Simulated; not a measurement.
# W2Al2B2, r2SCAN +U: a self-consistent calculation at fixed positions

Program: an electronic-structure code (development build), plane waves with its own PAW datasets. The cell matches entry 4343329 of the Crystallography Open Database, at 1.004 times its volume per atom.

## Input

Lengths are in Å, energies in eV and positions fractional. Keys for the starting density, mixing and convergence are left out.

```yaml
crystal:
  lattice:
    - [1.60307604, 6.9628358, 0.0]
    - [1.60307604, -6.9628358, 0.0]
    - [0.0, 0.0, -3.10641047]
  atoms:
    - { symbol: W, position: [0.91002, 0.08998, 0.75] }
    - { symbol: W, position: [0.08998, 0.91002, 0.25] }
    - { symbol: Al, position: [0.30058, 0.69942, 0.25] }
    - { symbol: Al, position: [0.69942, 0.30058, 0.75] }
    - { symbol: B, position: [0.4645, 0.5355, 0.25] }
    - { symbol: B, position: [0.5355, 0.4645, 0.75] }
kpoints:
  mp_grid: { grid: [6, 6, 6], shift: [0.0, 0.0, 0.0] }
magnetization:
  spin_polarized: false
scf:
  occupations: { method: fermi_dirac }
  lower_state_search: "off"
hamiltonian:
  pseudopotentials: { kind: paw }
  xc: r2scan
  hubbard:
    projectors: all-electron-ortho-atomic
    sites: [{ species: W, l: d, u_eff: 2.84 }]
basis:
  ecutwfc: 500
```

## Result

- Free energy: -22183.4933 eV per cell, -3697.2489 eV per atom (its zero depends on the PAW datasets)
- Energy extrapolated to zero smearing: -22183.4773 eV per cell
- Valence electrons: 40
- k-points at the start of the run: 52
- Spin: not polarised

Electrons near each atom are the smooth valence density's integral over a sphere (radii in Å: W 1.40, Al 1.40, B 1.15). The spheres may overlap, only waves up to 11 Å⁻¹ are summed, and the values aren't ionic charges.

| Atom | Electrons |
|---|---|
| W 1 | 12.80 |
| W 2 | 12.80 |
| Al 3 | 2.61 |
| Al 4 | 2.61 |
| B 5 | 3.33 |
| B 6 | 3.33 |

Eigenvalues of the Hubbard occupation matrices (for one spin):

- W 1 5d: 0.41 0.49 0.54 0.55 0.59
- W 2 5d: 0.41 0.49 0.54 0.55 0.59

Long-wave Fourier components of the smooth valence density, as its integral over the cell times exp(-iG·r), in electrons:

| h k l | d, Å | Re | Im |
|---|---|---|---|
| 1 -1 0 | 6.963 | 11.5 | 0.00 |
| 2 -2 0 | 3.481 | -8.37 | 0.00 |
| 0 1 0 | 3.124 | 9.82 | 0.00 |
| 1 0 0 | 3.124 | 9.82 | 0.00 |
| 1 -1 1 | 2.837 | -10.9 | 0.00 |
| 1 -1 -1 | 2.837 | 10.9 | 0.00 |
| 1 -2 0 | 2.638 | -2.92 | 0.00 |
| 2 -1 0 | 2.638 | -2.92 | 0.00 |
| 3 -3 0 | 2.321 | -9.38 | 0.00 |
| 2 -2 1 | 2.318 | -6.59 | 0.00 |
| 2 -2 -1 | 2.318 | 6.59 | 0.00 |
| 0 1 1 | 2.203 | 5.27 | 0.00 |
| 0 1 -1 | 2.203 | -5.27 | 0.00 |
| 1 0 1 | 2.203 | -5.27 | 0.00 |

This state isn't known to be the ground state.
